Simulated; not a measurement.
# Sb4Th2, r2SCAN0: a self-consistent calculation at fixed positions

Program: an electronic-structure code (development build), plane waves with its own PAW datasets. The cell is strained, with displaced atoms. It was generated, and needn't be a real material.

## Input

Lengths are in Å, energies in eV and positions fractional. Keys for the starting density, mixing and convergence are left out.

```yaml
crystal:
  lattice:
    - [4.34712, 0.005888, -0.020549]
    - [0.005888, 4.350935, -0.002281]
    - [-0.043298, -0.004805, 9.26204]
  atoms:
    - { symbol: Sb, position: [0.02674, 0.941142, 0.010736] }
    - { symbol: Sb, position: [0.448068, 0.511445, 0.008448] }
    - { symbol: Th, position: [0.986505, 0.630248, 0.268873] }
    - { symbol: Th, position: [0.480455, 0.974434, 0.726961] }
    - { symbol: Sb, position: [0.977447, 0.503629, 0.623099] }
    - { symbol: Sb, position: [0.515226, 0.071126, 0.362162] }
kpoints:
  mp_grid: { grid: [3, 3, 1], shift: [0, 0, 0] }
magnetization:
  spin_polarized: false
scf:
  occupations: { method: fermi_dirac, width: 0.0935 }
hamiltonian:
  pseudopotentials: { kind: paw }
  xc: r2scan0
basis:
  ecutwfc: 500
```

## Result

The hybrid ran on the mesh above. Its free energy and density were then corrected to a 4×4×2 mesh, by adding the change that an r2SCAN run showed between the two meshes.

- Free energy: -52482.8343 eV per cell, -8747.1391 eV per atom (its zero depends on the PAW datasets)
- Valence electrons: 84
- k-points at the start of the run: 5
- Spin: not polarised

Electrons near each atom are the smooth valence density's integral over a sphere (radii in Å: Sb 1.40, Th 1.40). The spheres may overlap, only waves up to 11 Å⁻¹ are summed, and the values aren't ionic charges.

| Atom | Electrons |
|---|---|
| Sb 1 | 13.36 |
| Sb 2 | 13.25 |
| Th 3 | 8.56 |
| Th 4 | 8.39 |
| Sb 5 | 13.28 |
| Sb 6 | 13.31 |

Long-wave Fourier components of the smooth valence density, as its integral over the cell times exp(-iG·r), in electrons:

| h k l | d, Å | Re | Im |
|---|---|---|---|
| 0 0 1 | 9.262 | 6.00 | -2.63 |
| 0 0 2 | 4.631 | 7.82 | -3.32 |
| 0 1 0 | 4.351 | 0.11 | 6.20 |
| 1 0 0 | 4.347 | 0.48 | -3.07 |
| 1 0 -1 | 3.949 | -0.75 | -11.1 |
| 0 1 -1 | 3.940 | 0.45 | 12.5 |
| 0 1 1 | 3.937 | 0.29 | 1.33 |
| 1 0 1 | 3.921 | 0.50 | -2.84 |
| 1 0 -2 | 3.184 | 2.25 | 12.2 |
| 0 1 -2 | 3.172 | -7.64 | -14.7 |
| 0 1 2 | 3.169 | 0.92 | 16.7 |
| 1 0 2 | 3.155 | 1.61 | -21.1 |
| 0 0 3 | 3.087 | 34.7 | -1.14 |
| 1 1 0 | 3.079 | -5.73 | 9.33 |

This state isn't known to be the ground state.
